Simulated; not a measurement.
# Hf2, r2SCAN: a self-consistent calculation at fixed positions

Program: an electronic-structure code (development build), plane waves with its own PAW datasets. The cell matches entry 1539053 of the Crystallography Open Database, at 0.964 times its volume per atom.

## Input

Lengths are in Å, energies in eV and positions fractional. Keys for the starting density, mixing and convergence are left out.

```yaml
crystal:
  lattice:
    - [3.19115182, 0.0, 0.0]
    - [-1.59557591, 2.76361651, 0.0]
    - [0.0, 0.0, 5.05842022]
  atoms:
    - { symbol: Hf, position: [0.3333, 0.6667, 0.25] }
    - { symbol: Hf, position: [0.6666, 0.3333, 0.75] }
kpoints:
  mp_grid: { grid: [6, 6, 4], shift: [0.0, 0.0, 0.0] }
magnetization:
  spin_polarized: false
scf:
  occupations: { method: fermi_dirac }
  lower_state_search: "off"
hamiltonian:
  pseudopotentials: { kind: paw }
  xc: r2scan
basis:
  ecutwfc: 500
```

## Result

- Free energy: -31466.1321 eV per cell, -15733.0660 eV per atom (its zero depends on the PAW datasets)
- Energy extrapolated to zero smearing: -31466.1020 eV per cell
- Valence electrons: 52
- k-points at the start of the run: 39
- Spin: not polarised

Electrons near each atom are the smooth valence density's integral over a sphere (radii in Å: Hf 1.40). The spheres may overlap, only waves up to 11 Å⁻¹ are summed, and the values aren't ionic charges.

| Atom | Electrons |
|---|---|
| Hf 1 | 23.99 |
| Hf 2 | 23.99 |

Long-wave Fourier components of the smooth valence density, as its integral over the cell times exp(-iG·r), in electrons:

| h k l | d, Å | Re | Im |
|---|---|---|---|
| 1 0 0 | 2.764 | -16.4 | -0.01 |
| 1 -1 0 | 2.764 | -16.4 | -0.01 |
| 0 1 0 | 2.764 | -16.4 | 0.00 |
| 0 0 2 | 2.529 | -30.6 | 0.00 |
| 1 0 1 | 2.425 | -25.5 | -0.01 |
| 1 0 -1 | 2.425 | 25.5 | 0.01 |
| 1 -1 1 | 2.425 | 25.5 | 0.01 |
| 1 -1 -1 | 2.425 | -25.5 | -0.01 |
| 0 1 1 | 2.425 | 25.5 | 0.00 |
| 0 1 -1 | 2.425 | -25.5 | 0.00 |
| 1 0 2 | 1.866 | 11.3 | 0.00 |
| 1 0 -2 | 1.866 | 11.3 | 0.00 |
| 1 -1 2 | 1.866 | 11.3 | 0.00 |
| 1 -1 -2 | 1.866 | 11.3 | 0.00 |

This state isn't known to be the ground state.
